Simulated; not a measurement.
# TmPb, PBE +U: a self-consistent calculation at fixed positions

Program: an electronic-structure code (development build), plane waves with its own PAW datasets. The cell is a known structure type with other elements put in, then strained and with its atoms displaced. It was generated, and needn't be a real material.

## Input

Lengths are in Å, energies in eV and positions fractional. Keys for the starting density, mixing and convergence are left out.

```yaml
crystal:
  lattice:
    - [3.870415, 0.007887, -0.005063]
    - [0.007887, 3.871106, -0.00278]
    - [-0.005063, -0.00278, 3.891742]
  atoms:
    - { symbol: Tm, position: [0.950221, 0.020948, 0.979002] }
    - { symbol: Pb, position: [0.41635, 0.511919, 0.472158] }
kpoints:
  mp_grid: { grid: [5, 5, 5], shift: [0.5, 0.5, 0.5] }
magnetization:
  spin_polarized: true
scf:
  occupations: { method: fermi_dirac }
hamiltonian:
  pseudopotentials: { kind: paw }
  xc: pbe
  hubbard:
    projectors: all-electron-ortho-atomic
    sites: [{ species: Tm, l: f, u_eff: 3.29 }]
basis:
  ecutwfc: 420
```

## Result

- Free energy: -24818.5296 eV per cell, -12409.2648 eV per atom (its zero depends on the PAW datasets)
- Energy extrapolated to zero smearing: -24818.4968 eV per cell
- Valence electrons: 37
- k-points at the start of the run: 63
- Spin: collinear
- Total spin moment of the cell: about 1.1 μB

Electrons near each atom are the smooth valence density's integral over a sphere (radii in Å: Tm 1.40, Pb 1.40). The spheres may overlap, only waves up to 11 Å⁻¹ are summed, and the values aren't ionic charges. The spin moments are the program's own, from other spheres that don't overlap.

| Atom | Electrons | Spin moment, μB |
|---|---|---|
| Tm 1 | 20.93 | 1.06 |
| Pb 2 | 12.10 | 0.00 |

Eigenvalues of the Hubbard occupation matrices (spin up; spin down):

- Tm 1 4f: 0.99 0.99 0.99 0.99 1.00 1.00 1.00; 0.00 0.97 0.98 0.98 0.98 0.99 0.99

Long-wave Fourier components of the smooth valence density, as its integral over the cell times exp(-iG·r), in electrons:

| h k l | d, Å | Re | Im |
|---|---|---|---|
| 0 0 1 | 3.892 | 8.49 | 0.71 |
| 0 1 0 | 3.871 | 8.36 | -1.65 |
| 1 0 0 | 3.870 | 8.90 | 0.78 |
| 1 0 -1 | 2.748 | 21.1 | 5.02 |
| 0 1 -1 | 2.747 | 21.1 | -5.59 |
| 1 1 0 | 2.743 | 20.8 | 5.64 |
| 0 1 1 | 2.743 | 21.7 | 0.68 |
| 1 0 1 | 2.741 | 18.7 | 10.8 |
| 1 -1 0 | 2.732 | 19.1 | 10.2 |
| 1 1 -1 | 2.245 | 8.16 | -0.74 |
| 1 1 1 | 2.239 | 8.30 | 1.05 |
| 1 -1 -1 | 2.237 | 7.80 | 1.92 |
| 1 -1 1 | 2.235 | 7.31 | 3.56 |
| 0 0 2 | 1.946 | 14.8 | 4.36 |

This state isn't known to be the ground state. An open f shell has many self-consistent states, and a run often ends in a higher one.
